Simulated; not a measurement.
# C4La2B4, r2SCAN: a self-consistent calculation at fixed positions

Program: an electronic-structure code (development build), plane waves with its own PAW datasets. The cell is strained, with displaced atoms. It was generated, and needn't be a real material.

## Input

Lengths are in Å, energies in eV and positions fractional. Keys for the starting density, mixing and convergence are left out.

```yaml
crystal:
  lattice:
    - [3.748891, -0.032241, -0.155027]
    - [-0.032241, 3.928253, -0.025843]
    - [-0.321416, -0.05358, 7.942012]
  atoms:
    - { symbol: C, position: [0.173291, 0.501448, 0.247809] }
    - { symbol: C, position: [0.499971, 0.830564, 0.750068] }
    - { symbol: C, position: [0.82903, 0.494439, 0.251448] }
    - { symbol: C, position: [0.499007, 0.168233, 0.749241] }
    - { symbol: La, position: [0.997903, 0.997703, 0.998566] }
    - { symbol: La, position: [0.000179, 0.002531, 0.497965] }
    - { symbol: B, position: [0.497743, 0.225264, 0.248601] }
    - { symbol: B, position: [0.223052, 0.504024, 0.751381] }
    - { symbol: B, position: [0.496374, 0.772521, 0.25215] }
    - { symbol: B, position: [0.774337, 0.49799, 0.751166] }
kpoints:
  mp_grid: { grid: [5, 5, 3], shift: [0.0, 0.0, 0.0] }
magnetization:
  spin_polarized: false
scf:
  occupations: { method: tetrahedron }
  lower_state_search: "off"
hamiltonian:
  pseudopotentials: { kind: paw }
  xc: r2scan
basis:
  ecutwfc: 500
```

## Result

- Free energy: -14164.9774 eV per cell, -1416.4977 eV per atom (its zero depends on the PAW datasets)
- Valence electrons: 50
- k-points at the start of the run: 38
- Spin: not polarised

Electrons near each atom are the smooth valence density's integral over a sphere (radii in Å: C 1.06, La 1.40, B 1.15). The spheres may overlap, only waves up to 11 Å⁻¹ are summed, and the values aren't ionic charges.

| Atom | Electrons |
|---|---|
| C 1 | 4.66 |
| C 2 | 4.55 |
| C 3 | 4.62 |
| C 4 | 4.53 |
| La 5 | 8.31 |
| La 6 | 8.30 |
| B 7 | 3.46 |
| B 8 | 3.41 |
| B 9 | 3.45 |
| B 10 | 3.43 |

Long-wave Fourier components of the smooth valence density, as the integral over the cell of the density times exp(-iG·r), in electrons:

| h k l | d, Å | Re | Im |
|---|---|---|---|
| 0 0 1 | 7.921 | 0.03 | -0.05 |
| 0 0 2 | 3.961 | -7.78 | 0.29 |
| 0 1 0 | 3.928 | 5.44 | -0.05 |
| 1 0 0 | 3.739 | 4.91 | -0.03 |
| 0 1 -1 | 3.539 | 0.05 | -3.88 |
| 0 1 1 | 3.499 | -0.15 | 4.12 |
| 1 0 -1 | 3.494 | 0.11 | 3.81 |
| 1 0 1 | 3.279 | -0.04 | -3.67 |
| 1 0 -2 | 2.837 | 11.9 | -0.05 |
| 0 1 -2 | 2.809 | 11.6 | -0.10 |
| 0 1 2 | 2.769 | 11.1 | 0.15 |
| 1 -1 0 | 2.732 | 1.42 | 0.08 |
| 1 1 0 | 2.685 | 1.56 | 0.00 |
| 0 0 3 | 2.640 | -0.04 | 0.02 |

This state isn't known to be the ground state.
